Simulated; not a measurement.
# Sc4Ga4Ni8, LDA: a self-consistent calculation at fixed positions

Program: an electronic-structure code (development build), plane waves with its own PAW datasets. The cell is a slab in vacuum. It was generated, and needn't be a real material.

## Input

Lengths are in Å, energies in eV and positions fractional. Keys for the starting density, mixing and convergence are left out.

```yaml
crystal:
  lattice:
    - [4.15318, 0.0, 0.0]
    - [2.07848, -3.598265, 0.0]
    - [0.0, 0.0, 29.70789537]
  atoms:
    - { symbol: Sc, position: [0.577054, 0.545407, 0.28611923] }
    - { symbol: Sc, position: [0.859118, 0.956879, 0.39795817] }
    - { symbol: Sc, position: [0.20054, 0.172001, 0.51892353] }
    - { symbol: Sc, position: [0.515442, 0.525599, 0.62589165] }
    - { symbol: Ga, position: [0.263399, 0.164055, 0.35082127] }
    - { symbol: Ga, position: [0.587041, 0.584306, 0.45429691] }
    - { symbol: Ga, position: [0.77953, 0.928987, 0.5692867] }
    - { symbol: Ga, position: [0.205349, 0.191836, 0.68630038] }
    - { symbol: Ni, position: [0.54032, 0.555534, 0.37247119] }
    - { symbol: Ni, position: [0.919863, 0.846205, 0.47957167] }
    - { symbol: Ni, position: [0.268325, 0.17697, 0.60085574] }
    - { symbol: Ni, position: [0.491611, 0.5223, 0.71388078] }
    - { symbol: Ni, position: [0.857894, 0.927349, 0.31716547] }
    - { symbol: Ni, position: [0.164964, 0.248547, 0.42862729] }
    - { symbol: Ni, position: [0.489852, 0.555231, 0.54279775] }
    - { symbol: Ni, position: [0.854211, 0.921671, 0.66065146] }
kpoints:
  mp_grid: { grid: [5, 5, 1], shift: [0.0, 0.0, 0.0] }
magnetization:
  spin_polarized: false
scf:
  occupations: { method: cold, width: 0.0577 }
  lower_state_search: "off"
hamiltonian:
  pseudopotentials: { kind: paw }
  xc: lda
efield:
  axis: 3
  dipole_correction: true
  amplitude: -0.107
basis:
  ecutwfc: 420
```

## Result

- Free energy: -69373.8668 eV per cell, -4335.8667 eV per atom (its zero depends on the PAW datasets)
- Energy extrapolated to zero smearing: -69373.8656 eV per cell
- Valence electrons: 240
- k-points at the start of the run: 13
- Spin: not polarised

Electrons near each atom are the smooth valence density's integral over a sphere (radii in Å: Sc 1.40, Ga 1.40, Ni 1.38). The spheres may overlap, only waves up to 11 Å⁻¹ are summed, and the values aren't ionic charges.

| Atom | Electrons |
|---|---|
| Sc 1 | 9.63 |
| Sc 2 | 10.34 |
| Sc 3 | 10.10 |
| Sc 4 | 10.13 |
| Ga 5 | 12.61 |
| Ga 6 | 12.62 |
| Ga 7 | 12.74 |
| Ga 8 | 12.32 |
| Ni 9 | 18.10 |
| Ni 10 | 17.92 |
| Ni 11 | 18.23 |
| Ni 12 | 17.41 |
| Ni 13 | 17.89 |
| Ni 14 | 18.09 |
| Ni 15 | 18.04 |
| Ni 16 | 17.77 |

Long-wave Fourier components of the smooth valence density, as the integral over the cell of the density times exp(-iG·r), in electrons:

| h k l | d, Å | Re | Im |
|---|---|---|---|
| 0 0 1 | 29.708 | -166 | 3.92 |
| 0 0 2 | 14.854 | 22.8 | 1.55 |
| 0 0 3 | 9.903 | 51.4 | -9.49 |
| 0 0 4 | 7.427 | -24.8 | 6.58 |
| 0 0 5 | 5.942 | -19.9 | 5.32 |
| 0 0 6 | 4.951 | 15.1 | -9.93 |
| 0 0 7 | 4.244 | 17.2 | -0.04 |
| 0 0 8 | 3.713 | -25.3 | 12.3 |
| 0 1 0 | 3.598 | 4.68 | -0.11 |
| 1 1 0 | 3.598 | 16.9 | 2.48 |
| 1 0 0 | 3.596 | -18.2 | 3.21 |
| 0 1 1 | 3.572 | 1.14 | -2.92 |
| 0 1 -1 | 3.572 | -14.2 | 3.43 |
| 1 1 1 | 3.572 | -9.00 | 0.20 |

This state isn't known to be the ground state. Spin polarisation was switched off, and a magnetic state may lie much lower.
